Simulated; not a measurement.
# Ag3BO3, a composed functional: a self-consistent calculation at fixed positions

Program: an electronic-structure code (development build), plane waves with its own PAW datasets. The cell is a known structure type with other elements put in, at an estimated volume, with no exact symmetry. It was generated, and needn't be a real material.

## Input

Lengths are in Å, energies in eV and positions fractional. Keys for the starting density, mixing and convergence are left out.

```yaml
crystal:
  lattice:
    - [4.90606905, 2.80929726, 1.12582881]
    - [-4.9165224, 2.82930437, 1.12101937]
    - [0.01210024, -5.63532288, 1.11513203]
  atoms:
    - { symbol: Ag, position: [0.491864, 0.504159, 0.993484] }
    - { symbol: Ag, position: [9.4e-05, 0.500992, 0.499994] }
    - { symbol: Ag, position: [0.517142, 0.010796, 0.5171] }
    - { symbol: B, position: [0.007005, 0.009077, 0.006961] }
    - { symbol: O, position: [0.863931, 0.13274, 4.2e-05] }
    - { symbol: O, position: [0.00239, 0.855788, 0.134027] }
    - { symbol: O, position: [0.128966, 0.995494, 0.858078] }
kpoints:
  mp_grid: { grid: [6, 6, 6], shift: [0.0, 0.5, 0.5] }
magnetization:
  spin_polarized: false
scf:
  occupations: { method: fermi_dirac, width: 0.0852 }
  lower_state_search: "off"
hamiltonian:
  pseudopotentials: { kind: paw }
  xc:
    exchange: { pbe: { weight: 1.0, kappa: 0.737, mu: 0.1883 } }
    correlation: { pbe: { weight: 1.0, beta: 0.071 } }
basis:
  ecutwfc: 420
```

## Result

- Free energy: -24536.5035 eV per cell, -3505.2148 eV per atom (its zero depends on the PAW datasets)
- Energy extrapolated to zero smearing: -24536.4955 eV per cell
- Valence electrons: 78
- k-points at the start of the run: 108
- Spin: not polarised

Electrons near each atom are the smooth valence density's integral over a sphere (radii in Å: Ag 1.40, B 1.15, O 0.95). The spheres may overlap, only waves up to 11 Å⁻¹ are summed, and the values aren't ionic charges.

| Atom | Electrons |
|---|---|
| Ag 1 | 18.01 |
| Ag 2 | 18.04 |
| Ag 3 | 18.05 |
| B 4 | 5.89 |
| O 5 | 5.91 |
| O 6 | 5.82 |
| O 7 | 5.88 |

Long-wave Fourier components of the smooth valence density, as its integral over the cell times exp(-iG·r), in electrons:

| h k l | d, Å | Re | Im |
|---|---|---|---|
| 1 -1 0 | 4.911 | -7.77 | -1.12 |
| 0 1 -1 | 4.897 | -7.75 | -2.44 |
| 1 0 -1 | 4.880 | -7.48 | 2.50 |
| 1 0 0 | 3.127 | -0.84 | 0.73 |
| 0 1 0 | 3.127 | -1.22 | -0.18 |
| 0 0 1 | 3.122 | -1.11 | 2.02 |
| 1 -2 1 | 2.836 | -14.0 | -2.17 |
| 2 -1 -1 | 2.826 | -13.8 | -0.92 |
| 1 1 -2 | 2.818 | -13.9 | -1.05 |
| 1 -1 1 | 2.638 | 37.8 | -0.03 |
| 1 1 -1 | 2.634 | 38.1 | -1.04 |
| 1 -1 -1 | 2.632 | 38.0 | 0.99 |
| 2 -2 0 | 2.456 | 27.5 | -7.48 |
| 0 2 -2 | 2.449 | 28.1 | -9.67 |

This state isn't known to be the ground state.
